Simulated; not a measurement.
# Mo4As10, a composed functional: a self-consistent calculation at fixed positions

Program: an electronic-structure code (development build), plane waves with its own PAW datasets. The cell is a known structure type with other elements put in, at an estimated volume. It was generated, and needn't be a real material.

## Input

Lengths are in Å, energies in eV and positions fractional. Keys for the starting density, mixing and convergence are left out.

```yaml
crystal:
  lattice:
    - [9.618571, 0.0, 0.0]
    - [0.0, 9.618571, 0.0]
    - [0.0, 0.0, 2.88836]
  atoms:
    - { symbol: Mo, position: [0.3197, 0.8197, 0.5] }
    - { symbol: Mo, position: [0.1803, 0.3197, 0.5] }
    - { symbol: Mo, position: [0.6803, 0.1803, 0.5] }
    - { symbol: Mo, position: [0.8197, 0.6803, 0.5] }
    - { symbol: As, position: [0.29368, 0.5603, 0.0] }
    - { symbol: As, position: [0.4397, 0.29368, 0.0] }
    - { symbol: As, position: [0.70632, 0.4397, 0.0] }
    - { symbol: As, position: [0.5603, 0.70632, 0.0] }
    - { symbol: As, position: [0.79368, 0.9397, 0.0] }
    - { symbol: As, position: [0.9397, 0.20632, 0.0] }
    - { symbol: As, position: [0.20632, 0.0603, 0.0] }
    - { symbol: As, position: [0.0603, 0.79368, 0.0] }
    - { symbol: As, position: [0.5, 0.0, 0.0] }
    - { symbol: As, position: [0.0, 0.5, 0.0] }
kpoints:
  mp_grid: { grid: [2, 2, 6], shift: [0.0, 0.0, 0.5] }
magnetization:
  spin_polarized: false
scf:
  occupations: { method: fermi_dirac, width: 0.0517 }
  lower_state_search: "off"
hamiltonian:
  pseudopotentials: { kind: paw }
  xc: { exchange: r2scan, correlation: pbe }
basis:
  ecutwfc: 500
```

## Result

- Free energy: -68498.6952 eV per cell, -4892.7639 eV per atom (its zero depends on the PAW datasets)
- Energy extrapolated to zero smearing: -68498.6239 eV per cell
- Valence electrons: 206
- k-points at the start of the run: 9
- Spin: not polarised

Electrons near each atom are the smooth valence density's integral over a sphere (radii in Å: Mo 1.40, As 1.40). The spheres may overlap, only waves up to 11 Å⁻¹ are summed, and the values aren't ionic charges.

| Atom | Electrons |
|---|---|
| Mo 1 | 12.42 |
| Mo 2 | 12.42 |
| Mo 3 | 12.42 |
| Mo 4 | 12.42 |
| As 5 | 13.92 |
| As 6 | 13.92 |
| As 7 | 13.92 |
| As 8 | 13.92 |
| As 9 | 13.92 |
| As 10 | 13.92 |
| As 11 | 13.92 |
| As 12 | 13.92 |
| As 13 | 14.02 |
| As 14 | 14.02 |

Long-wave Fourier components of the smooth valence density, as its integral over the cell times exp(-iG·r), in electrons:

| h k l | d, Å | Re | Im |
|---|---|---|---|
| 1 1 0 | 6.801 | -8.56 | 0.00 |
| 1 -1 0 | 6.801 | -8.56 | 0.00 |
| 0 2 0 | 4.809 | -8.98 | 0.00 |
| 2 0 0 | 4.809 | -8.98 | 0.00 |
| 1 2 0 | 4.302 | 5.82 | 0.00 |
| 1 -2 0 | 4.302 | -5.82 | 0.00 |
| 2 1 0 | 4.302 | -5.82 | 0.00 |
| 2 -1 0 | 4.302 | 5.82 | 0.00 |
| 2 2 0 | 3.401 | -17.6 | 0.00 |
| 2 -2 0 | 3.401 | -17.6 | 0.00 |
| 1 3 0 | 3.042 | -30.3 | 0.00 |
| 1 -3 0 | 3.042 | -30.3 | 0.00 |
| 3 1 0 | 3.042 | -30.3 | 0.00 |
| 3 -1 0 | 3.042 | -30.3 | 0.00 |

This state isn't known to be the ground state.
